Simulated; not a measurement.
# N2Br2H8, r2SCAN: a self-consistent calculation at fixed positions

Program: an electronic-structure code (development build), plane waves with its own PAW datasets. The cell is a known structure type with other elements put in, at an estimated volume, with no exact symmetry. It was generated, and needn't be a real material.

## Input

Lengths are in Å, energies in eV and positions fractional. Keys for the starting density, mixing and convergence are left out.

```yaml
crystal:
  lattice:
    - [5.85844279, 6.155e-05, 0.0001221]
    - [6.155e-05, 5.85881009, -0.0006264]
    - [8.736e-05, -0.00044474, 4.1597877]
  atoms:
    - { symbol: "N", position: [0.993962, 0.983928, 0.999556] }
    - { symbol: "N", position: [0.500919, 0.499627, 0.965323] }
    - { symbol: Br, position: [0.017129, 0.504814, 0.478035] }
    - { symbol: Br, position: [0.503113, 0.008159, 0.535495] }
    - { symbol: H, position: [0.000523, 0.152252, 0.177295] }
    - { symbol: H, position: [0.340904, 0.513317, 0.118972] }
    - { symbol: H, position: [0.019924, 0.84401, 0.174555] }
    - { symbol: H, position: [0.656976, 0.503888, 0.149663] }
    - { symbol: H, position: [0.493221, 0.360953, 0.853107] }
    - { symbol: H, position: [0.847934, 0.992373, 0.877018] }
    - { symbol: H, position: [0.48917, 0.629301, 0.890473] }
    - { symbol: H, position: [0.154708, 0.992259, 0.842884] }
kpoints:
  mp_grid: { grid: [3, 3, 4], shift: [0.0, 0.0, 0.0] }
magnetization:
  spin_polarized: false
scf:
  occupations: { method: fermi_dirac }
  lower_state_search: "off"
hamiltonian:
  pseudopotentials: { kind: paw }
  xc: r2scan
basis:
  ecutwfc: 500
```

## Result

- Free energy: -6486.6228 eV per cell, -540.5519 eV per atom (its zero depends on the PAW datasets)
- Energy extrapolated to zero smearing: -6486.6228 eV per cell
- Valence electrons: 32
- k-points at the start of the run: 19
- Spin: not polarised

Electrons near each atom are the smooth valence density's integral over a sphere (radii in Å: N 1.02, Br 1.40, H 0.66). The spheres may overlap, only waves up to 11 Å⁻¹ are summed, and the values aren't ionic charges.

| Atom | Electrons |
|---|---|
| N 1 | 5.37 |
| N 2 | 5.72 |
| Br 3 | 6.08 |
| Br 4 | 6.10 |
| H 5 | 0.63 |
| H 6 | 0.75 |
| H 7 | 0.79 |
| H 8 | 0.66 |
| H 9 | 1.10 |
| H 10 | 0.98 |
| H 11 | 1.41 |
| H 12 | 0.73 |

Long-wave Fourier components of the smooth valence density, as its integral over the cell times exp(-iG·r), in electrons:

| h k l | d, Å | Re | Im |
|---|---|---|---|
| 0 1 0 | 5.859 | -0.14 | 0.46 |
| 1 0 0 | 5.858 | -0.04 | -0.51 |
| 0 0 1 | 4.160 | 2.46 | 1.09 |
| 1 1 0 | 4.143 | 2.40 | 1.53 |
| 1 -1 0 | 4.143 | 2.21 | -0.10 |
| 0 1 -1 | 3.392 | -0.32 | -0.48 |
| 1 0 1 | 3.392 | -0.20 | -2.58 |
| 1 0 -1 | 3.392 | -0.23 | 3.36 |
| 0 1 1 | 3.392 | -0.07 | 1.66 |
| 1 -1 1 | 2.936 | 13.7 | 0.42 |
| 1 1 -1 | 2.936 | 13.8 | -0.50 |
| 1 1 1 | 2.935 | 13.5 | 0.45 |
| 1 -1 -1 | 2.935 | 13.5 | -0.74 |
| 0 2 0 | 2.929 | 13.8 | 0.20 |

This state isn't known to be the ground state.
